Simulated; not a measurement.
# GeCH6, r2SCAN: a self-consistent calculation at fixed positions

Program: an electronic-structure code (development build), plane waves with its own PAW datasets. The system is an isolated atom, molecule or cluster in a periodic box.

## Input

Lengths are in Å, energies in eV and positions fractional. Keys for the starting density, mixing and convergence are left out.

```yaml
crystal:
  lattice:
    - [12.568115, 0.0, 0.0]
    - [0.0, 13.11667, 0.0]
    - [0.0, 0.0, 12.923364]
  atoms:
    - { symbol: Ge, position: [0.487273985, 0.553623315, 0.548751036] }
    - { symbol: C, position: [0.53742478, 0.42759593, 0.462340968] }
    - { symbol: H, position: [0.484941749, 0.638851564, 0.480456855] }
    - { symbol: H, position: [0.558924031, 0.551707603, 0.633449574] }
    - { symbol: H, position: [0.376911302, 0.519341412, 0.580868172] }
    - { symbol: H, position: [0.623088698, 0.419583261, 0.481954441] }
    - { symbol: H, position: [0.526340705, 0.458309509, 0.366550426] }
    - { symbol: H, position: [0.493157201, 0.361148436, 0.481607664] }
kpoints:
  mp_grid: { grid: [1, 1, 1], shift: [0.0, 0.0, 0.0] }
magnetization:
  spin_polarized: false
scf:
  occupations: { method: fermi_dirac }
  lower_state_search: "off"
hamiltonian:
  pseudopotentials: { kind: paw }
  xc: r2scan
basis:
  ecutwfc: 500
```

## Result

- Free energy: -4649.3817 eV per cell, -581.1727 eV per atom (its zero depends on the PAW datasets)
- Energy extrapolated to zero smearing: -4649.3817 eV per cell
- Valence electrons: 24
- k-points at the start of the run: 1
- Spin: not polarised

Electrons near each atom are the smooth valence density's integral over a sphere (radii in Å: Ge 1.40, C 1.06, H 0.66). The spheres may overlap, only waves up to 11 Å⁻¹ are summed, and the values aren't ionic charges.

| Atom | Electrons |
|---|---|
| Ge 1 | 13.75 |
| C 2 | 4.19 |
| H 3 | 0.76 |
| H 4 | 0.77 |
| H 5 | 0.71 |
| H 6 | 0.85 |
| H 7 | 0.66 |
| H 8 | 0.90 |

Long-wave Fourier components of the smooth valence density, as its integral over the cell times exp(-iG·r), in electrons:

| h k l | d, Å | Re | Im |
|---|---|---|---|
| 0 1 0 | 13.117 | -21.3 | 2.48 |
| 0 0 1 | 12.923 | -21.8 | 3.32 |
| 1 0 0 | 12.568 | -22.6 | 0.18 |
| 0 1 1 | 9.206 | 17.1 | -5.46 |
| 0 1 -1 | 9.206 | 21.7 | 0.96 |
| 1 1 0 | 9.075 | 21.2 | -2.61 |
| 1 -1 0 | 9.075 | 18.9 | 2.45 |
| 1 0 1 | 9.010 | 21.4 | -3.22 |
| 1 0 -1 | 9.010 | 19.8 | 3.00 |
| 1 1 1 | 7.427 | -17.9 | 5.23 |
| 1 1 -1 | 7.427 | -20.7 | -0.56 |
| 1 -1 1 | 7.427 | -20.1 | 0.82 |
| 1 -1 -1 | 7.427 | -14.3 | -5.41 |
| 0 2 0 | 6.558 | 14.8 | -4.63 |

This state isn't known to be the ground state.
